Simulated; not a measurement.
# Au4Pt4Hg4, r2SCAN: a self-consistent calculation at fixed positions

Program: an electronic-structure code (development build), plane waves with its own PAW datasets. The cell is a known structure type with other elements put in, at an estimated volume, with no exact symmetry. It was generated, and needn't be a real material.

## Input

Lengths are in Å, energies in eV and positions fractional. Keys for the starting density, mixing and convergence are left out.

```yaml
crystal:
  lattice:
    - [2.15120332, 3.70496606, -0.01493893]
    - [-2.12843085, 3.69181867, -0.00718033]
    - [-0.02758197, -0.04540012, 15.29955759]
  atoms:
    - { symbol: Au, position: [0.346935, 0.319128, 0.143658] }
    - { symbol: Au, position: [0.672798, 0.687317, 0.642841] }
    - { symbol: Au, position: [0.337133, 0.33965, 0.353153] }
    - { symbol: Au, position: [0.661567, 0.679354, 0.8542] }
    - { symbol: Pt, position: [0.990062, 0.99379, 0.997072] }
    - { symbol: Pt, position: [0.011866, 0.989355, 0.50122] }
    - { symbol: Hg, position: [0.310871, 0.360635, 0.607839] }
    - { symbol: Hg, position: [0.662052, 0.672548, 0.114907] }
    - { symbol: Hg, position: [0.319978, 0.355437, 0.888446] }
    - { symbol: Hg, position: [0.65483, 0.670344, 0.390732] }
    - { symbol: Pt, position: [0.987247, 0.020153, 0.250964] }
    - { symbol: Pt, position: [0.006193, 0.00214, 0.750543] }
kpoints:
  mp_grid: { grid: [5, 5, 2], shift: [0.5, 0.0, 0.5] }
magnetization:
  spin_polarized: false
scf:
  occupations: { method: fermi_dirac, width: 0.1431 }
  lower_state_search: "off"
hamiltonian:
  pseudopotentials: { kind: paw }
  xc: r2scan
basis:
  ecutwfc: 500
```

## Result

- Free energy: -158106.5329 eV per cell, -13175.5444 eV per atom (its zero depends on the PAW datasets)
- Energy extrapolated to zero smearing: -158106.4016 eV per cell
- Valence electrons: 228
- k-points at the start of the run: 25
- Spin: not polarised

Electrons near each atom are the smooth valence density's integral over a sphere (radii in Å: Au 1.40, Pt 1.40, Hg 1.40). The spheres may overlap, only waves up to 11 Å⁻¹ are summed, and the values aren't ionic charges.

| Atom | Electrons |
|---|---|
| Au 1 | 18.04 |
| Au 2 | 18.01 |
| Au 3 | 18.01 |
| Au 4 | 18.02 |
| Pt 5 | 16.71 |
| Pt 6 | 16.73 |
| Hg 7 | 18.83 |
| Hg 8 | 18.83 |
| Hg 9 | 18.82 |
| Hg 10 | 18.80 |
| Pt 11 | 16.75 |
| Pt 12 | 16.74 |

Long-wave Fourier components of the smooth valence density, as its integral over the cell times exp(-iG·r), in electrons:

| h k l | d, Å | Re | Im |
|---|---|---|---|
| 0 0 1 | 15.299 | -0.77 | -0.12 |
| 0 0 2 | 7.650 | -4.24 | 0.29 |
| 0 0 3 | 5.100 | -2.43 | 2.45 |
| 0 0 4 | 3.825 | -51.8 | -1.13 |
| 1 0 0 | 3.714 | -4.65 | -1.05 |
| 1 1 0 | 3.698 | -5.17 | 2.28 |
| 0 1 0 | 3.694 | -4.88 | 3.55 |
| 1 0 -1 | 3.614 | 1.79 | -2.44 |
| 1 0 1 | 3.604 | -3.54 | 6.05 |
| 1 1 -1 | 3.600 | -3.52 | 2.99 |
| 0 1 1 | 3.591 | -7.91 | -2.32 |
| 0 1 -1 | 3.591 | 10.3 | -1.01 |
| 1 1 1 | 3.590 | 3.84 | -0.18 |
| 1 0 -2 | 3.349 | 1.04 | -0.98 |

This state isn't known to be the ground state.
